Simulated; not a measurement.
# O6BiGd3, a composed functional: a self-consistent calculation at fixed positions

Program: an electronic-structure code (development build), plane waves with its own PAW datasets. The cell is a known structure type with other elements put in, then strained and with its atoms displaced. It was generated, and needn't be a real material.

## Input

Lengths are in Å, energies in eV and positions fractional. Keys for the starting density, mixing and convergence are left out.

```yaml
crystal:
  lattice:
    - [3.698147, -0.011824, 0.080359]
    - [-0.123105, 5.64134, -0.019575]
    - [-1.43588, -0.109056, 6.923902]
  atoms:
    - { symbol: O, position: [0.117424, 0.804474, 0.820108] }
    - { symbol: O, position: [0.829367, 0.234949, 0.232169] }
    - { symbol: Bi, position: [0.008637, 0.990461, 0.985152] }
    - { symbol: Gd, position: [0.022223, 0.023643, 0.488755] }
    - { symbol: O, position: [0.114237, 0.289636, 0.862459] }
    - { symbol: O, position: [0.884293, 0.703887, 0.093833] }
    - { symbol: Gd, position: [0.414506, 0.487615, 0.207595] }
    - { symbol: Gd, position: [0.600138, 0.571372, 0.750799] }
    - { symbol: O, position: [0.432087, 0.744148, 0.47419] }
    - { symbol: O, position: [0.527221, 0.241119, 0.504533] }
kpoints:
  mp_grid: { grid: [5, 3, 3], shift: [0.0, 0.0, 0.5] }
magnetization:
  spin_polarized: false
scf:
  occupations: { method: fermi_dirac }
  lower_state_search: "off"
hamiltonian:
  pseudopotentials: { kind: paw }
  xc:
    exchange: { pbe: { weight: 1.0, kappa: 1.085, mu: 0.1078 } }
    correlation: pbe
basis:
  ecutwfc: 420
```

## Result

- Free energy: -43124.4277 eV per cell, -4312.4428 eV per atom (its zero depends on the PAW datasets)
- Energy extrapolated to zero smearing: -43123.2731 eV per cell
- Valence electrons: 105
- k-points at the start of the run: 23
- Spin: not polarised

Electrons near each atom are the smooth valence density's integral over a sphere (radii in Å: O 0.95, Bi 1.40, Gd 1.40). The spheres may overlap, only waves up to 11 Å⁻¹ are summed, and the values aren't ionic charges.

| Atom | Electrons |
|---|---|
| O 1 | 6.06 |
| O 2 | 5.65 |
| Bi 3 | 14.28 |
| Gd 4 | 16.03 |
| O 5 | 5.65 |
| O 6 | 5.79 |
| Gd 7 | 15.99 |
| Gd 8 | 15.98 |
| O 9 | 5.64 |
| O 10 | 5.62 |

Long-wave Fourier components of the smooth valence density, as its integral over the cell times exp(-iG·r), in electrons:

| h k l | d, Å | Re | Im |
|---|---|---|---|
| 0 0 1 | 6.953 | 1.40 | 0.49 |
| 0 1 0 | 5.640 | -2.07 | 3.34 |
| 0 1 -1 | 4.422 | 1.32 | 3.00 |
| 0 1 1 | 4.339 | -16.8 | 6.63 |
| 1 0 0 | 3.636 | 5.09 | -1.40 |
| 1 0 -1 | 3.494 | 12.9 | -1.99 |
| 0 0 2 | 3.477 | 1.39 | 1.66 |
| 1 -1 0 | 3.096 | 34.8 | 0.07 |
| 1 1 0 | 3.018 | 34.8 | -5.59 |
| 1 0 1 | 3.005 | 9.06 | 2.81 |
| 1 -1 -1 | 2.994 | -4.02 | -5.85 |
| 0 1 -2 | 2.985 | 32.9 | -10.3 |
| 1 1 -1 | 2.947 | -19.5 | 9.78 |
| 0 1 2 | 2.934 | 36.2 | 7.82 |

This state isn't known to be the ground state.
